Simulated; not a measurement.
# Sc2Pd2K2O5, r2SCAN: a self-consistent calculation at fixed positions

Program: an electronic-structure code (development build), plane waves with its own PAW datasets. The cell is a crystal's, with a point defect. It was generated, and needn't be a real material.

## Input

Lengths are in Å, energies in eV and positions fractional. Keys for the starting density, mixing and convergence are left out.

```yaml
crystal:
  lattice:
    - [0.024239, 3.599759, -0.068147]
    - [6.454426, -1.759305, -0.062043]
    - [1.968461, 0.134727, -7.154331]
  atoms:
    - { symbol: Sc, position: [0.632893, 0.292625, 0.926089] }
    - { symbol: Sc, position: [0.336514, 0.698029, 0.075194] }
    - { symbol: Pd, position: [0.990446, 0.003811, 0.222467] }
    - { symbol: Pd, position: [0.003334, 0.988881, 0.787984] }
    - { symbol: K, position: [0.347451, 0.720743, 0.568862] }
    - { symbol: K, position: [0.648175, 0.283602, 0.438409] }
    - { symbol: O, position: [0.83785, 0.665878, 0.855037] }
    - { symbol: O, position: [0.17942, 0.329577, 0.136101] }
    - { symbol: O, position: [0.468006, 0.982241, 0.797694] }
    - { symbol: O, position: [0.496317, 0.006384, 0.205077] }
    - { symbol: O, position: [0.860563, 0.695363, 0.293443] }
kpoints:
  mp_grid: { grid: [5, 3, 3], shift: [0.5, 0.0, 0.5] }
magnetization:
  spin_polarized: false
scf:
  occupations: { method: fermi_dirac }
  lower_state_search: "off"
hamiltonian:
  pseudopotentials: { kind: paw }
  xc: r2scan
basis:
  ecutwfc: 500
```

## Result

- Free energy: -24184.5987 eV per cell, -2198.5999 eV per atom (its zero depends on the PAW datasets)
- Energy extrapolated to zero smearing: -24184.5919 eV per cell
- Valence electrons: 106
- k-points at the start of the run: 23
- Spin: not polarised

Electrons near each atom are the smooth valence density's integral over a sphere (radii in Å: Sc 1.40, Pd 1.40, K 1.40, O 0.95). The spheres may overlap, only waves up to 11 Å⁻¹ are summed, and the values aren't ionic charges.

| Atom | Electrons |
|---|---|
| Sc 1 | 9.32 |
| Sc 2 | 9.32 |
| Pd 3 | 18.50 |
| Pd 4 | 18.43 |
| K 5 | 7.92 |
| K 6 | 7.91 |
| O 7 | 5.66 |
| O 8 | 5.66 |
| O 9 | 5.98 |
| O 10 | 5.95 |
| O 11 | 5.69 |

Long-wave Fourier components of the smooth valence density, as its integral over the cell times exp(-iG·r), in electrons:

| h k l | d, Å | Re | Im |
|---|---|---|---|
| 0 0 1 | 7.121 | 18.5 | -5.27 |
| 0 1 0 | 6.209 | 27.5 | 6.25 |
| 0 1 1 | 5.503 | 1.84 | 0.18 |
| 0 1 -1 | 4.142 | 6.61 | -3.03 |
| 0 0 2 | 3.560 | -21.9 | 3.88 |
| 0 1 2 | 3.546 | -26.1 | -4.66 |
| 1 0 0 | 3.458 | 9.00 | 1.96 |
| 1 -1 0 | 3.453 | 7.72 | -6.08 |
| 1 0 1 | 3.258 | 0.85 | -5.11 |
| 0 2 1 | 3.191 | 3.18 | 3.26 |
| 1 -1 -1 | 3.161 | -1.37 | 2.98 |
| 0 2 0 | 3.105 | 4.04 | -1.96 |
| 1 -1 1 | 3.056 | 10.1 | -1.90 |
| 1 0 -1 | 2.982 | 5.07 | 0.63 |

This state isn't known to be the ground state.
